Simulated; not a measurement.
# S5P2Tl2Ga, PBE: a self-consistent calculation at fixed positions

Program: an electronic-structure code (development build), plane waves with its own PAW datasets. The cell is a crystal's, with a point defect. It was generated, and needn't be a real material.

## Input

Lengths are in Å, energies in eV and positions fractional. Keys for the starting density, mixing and convergence are left out.

```yaml
crystal:
  lattice:
    - [0.044138, 6.954822, -0.066335]
    - [3.927943, -3.495415, 4.505878]
    - [3.983834, 3.546214, -4.516214]
  atoms:
    - { symbol: S, position: [0.505698, 0.325709, 0.312062] }
    - { symbol: S, position: [0.479256, 0.673666, 0.699868] }
    - { symbol: P, position: [0.331595, 0.344683, 0.682221] }
    - { symbol: P, position: [0.654465, 0.645411, 0.334592] }
    - { symbol: Tl, position: [0.001847, 0.710267, 0.734655] }
    - { symbol: Tl, position: [0.00192, 0.248898, 0.261016] }
    - { symbol: Ga, position: [0.465983, 0.207497, 0.776316] }
    - { symbol: S, position: [0.981597, 0.188267, 0.764851] }
    - { symbol: S, position: [0.54893, 0.800217, 0.226626] }
    - { symbol: S, position: [0.0123, 0.778308, 0.213049] }
kpoints:
  mp_grid: { grid: [4, 3, 3], shift: [0.0, 0.5, 0.0] }
magnetization:
  spin_polarized: false
scf:
  occupations: { method: fermi_dirac }
  lower_state_search: "off"
hamiltonian:
  pseudopotentials: { kind: paw }
  xc: pbe
basis:
  ecutwfc: 420
```

## Result

- Free energy: -32692.5850 eV per cell, -3269.2585 eV per atom (its zero depends on the PAW datasets)
- Energy extrapolated to zero smearing: -32692.5464 eV per cell
- Valence electrons: 79
- k-points at the start of the run: 19
- Spin: not polarised

Electrons near each atom are the smooth valence density's integral over a sphere (radii in Å: S 1.32, P 1.39, Tl 1.40, Ga 1.40). The spheres may overlap, only waves up to 11 Å⁻¹ are summed, and the values aren't ionic charges.

| Atom | Electrons |
|---|---|
| S 1 | 5.72 |
| S 2 | 5.65 |
| P 3 | 5.87 |
| P 4 | 5.92 |
| Tl 5 | 11.12 |
| Tl 6 | 11.13 |
| Ga 7 | 12.07 |
| S 8 | 5.48 |
| S 9 | 5.36 |
| S 10 | 5.48 |

Long-wave Fourier components of the smooth valence density, as its integral over the cell times exp(-iG·r), in electrons:

| h k l | d, Å | Re | Im |
|---|---|---|---|
| 0 0 1 | 5.936 | -4.32 | 6.97 |
| 0 1 0 | 5.922 | -4.11 | -6.75 |
| 1 -1 1 | 5.544 | 14.6 | -4.16 |
| 1 0 0 | 5.442 | 1.64 | -1.67 |
| 1 0 1 | 5.256 | 10.9 | -6.68 |
| 1 -1 0 | 5.190 | 8.94 | -6.16 |
| 0 1 -1 | 4.477 | 3.14 | -0.69 |
| 0 1 1 | 3.956 | 4.66 | -0.63 |
| 2 -1 1 | 3.477 | 7.12 | -1.27 |
| 1 -1 2 | 3.436 | 0.41 | 5.86 |
| 1 -2 1 | 3.412 | 1.37 | 6.70 |
| 1 1 0 | 3.381 | -4.12 | 6.21 |
| 1 0 -1 | 3.369 | -5.17 | 6.13 |
| 1 0 2 | 3.238 | -5.42 | -2.25 |

This state isn't known to be the ground state.
